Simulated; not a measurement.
# Cu2Sb2O7, r2SCAN: a self-consistent calculation at fixed positions

Program: an electronic-structure code (development build), plane waves with its own PAW datasets. The cell is a known structure type with other elements put in, then strained and with its atoms displaced. It was generated, and needn't be a real material.

## Input

Lengths are in Å, energies in eV and positions fractional. Keys for the starting density, mixing and convergence are left out.

```yaml
crystal:
  lattice:
    - [3.705968, 4.150831, 0.042648]
    - [3.740138, -4.180134, 0.006837]
    - [1.731335, -0.026697, -4.705076]
  atoms:
    - { symbol: Cu, position: [0.307125, 0.683193, 0.496528] }
    - { symbol: Cu, position: [0.681453, 0.311023, 0.504728] }
    - { symbol: Sb, position: [0.205161, 0.202927, 0.095548] }
    - { symbol: Sb, position: [0.798229, 0.787776, 0.902449] }
    - { symbol: O, position: [0.006035, 0.998187, 0.996906] }
    - { symbol: O, position: [0.395807, 0.404283, 0.755995] }
    - { symbol: O, position: [0.601129, 0.601483, 0.238263] }
    - { symbol: O, position: [0.384626, 0.058187, 0.303789] }
    - { symbol: O, position: [0.942462, 0.609092, 0.697923] }
    - { symbol: O, position: [0.610447, 0.942128, 0.691906] }
    - { symbol: O, position: [0.061981, 0.390014, 0.300161] }
kpoints:
  mp_grid: { grid: [4, 4, 4], shift: [0.0, 0.0, 0.0] }
magnetization:
  spin_polarized: false
scf:
  occupations: { method: fermi_dirac }
  lower_state_search: "off"
hamiltonian:
  pseudopotentials: { kind: paw }
  xc: r2scan
basis:
  ecutwfc: 500
```

## Result

- Free energy: -30230.2607 eV per cell, -2748.2055 eV per atom (its zero depends on the PAW datasets)
- Energy extrapolated to zero smearing: -30230.1711 eV per cell
- Valence electrons: 110
- k-points at the start of the run: 36
- Spin: not polarised

Electrons near each atom are the smooth valence density's integral over a sphere (radii in Å: Cu 1.40, Sb 1.40, O 0.95). The spheres may overlap, only waves up to 11 Å⁻¹ are summed, and the values aren't ionic charges.

| Atom | Electrons |
|---|---|
| Cu 1 | 18.59 |
| Cu 2 | 18.52 |
| Sb 3 | 15.15 |
| Sb 4 | 15.01 |
| O 5 | 6.08 |
| O 6 | 5.81 |
| O 7 | 5.83 |
| O 8 | 5.84 |
| O 9 | 5.85 |
| O 10 | 5.78 |
| O 11 | 5.80 |

Long-wave Fourier components of the smooth valence density, as its integral over the cell times exp(-iG·r), in electrons:

| h k l | d, Å | Re | Im |
|---|---|---|---|
| 0 1 0 | 5.374 | -8.79 | 0.13 |
| 1 0 0 | 5.349 | -7.72 | -1.13 |
| 0 0 1 | 4.716 | -15.9 | 0.28 |
| 1 -1 0 | 4.165 | 4.32 | -1.21 |
| 0 1 1 | 4.130 | 6.39 | -0.01 |
| 1 0 1 | 4.089 | 5.64 | 0.40 |
| 1 1 0 | 3.502 | 3.28 | 1.16 |
| 1 1 1 | 3.421 | -53.3 | -2.10 |
| 1 0 -1 | 3.162 | 33.5 | 0.01 |
| 0 1 -1 | 3.154 | 31.5 | 0.72 |
| 1 -1 -1 | 3.135 | 42.8 | -0.36 |
| 1 -1 1 | 3.109 | 43.8 | -0.61 |
| 0 2 0 | 2.687 | -18.1 | -1.51 |
| 2 0 0 | 2.675 | -18.8 | -1.50 |

This state isn't known to be the ground state.
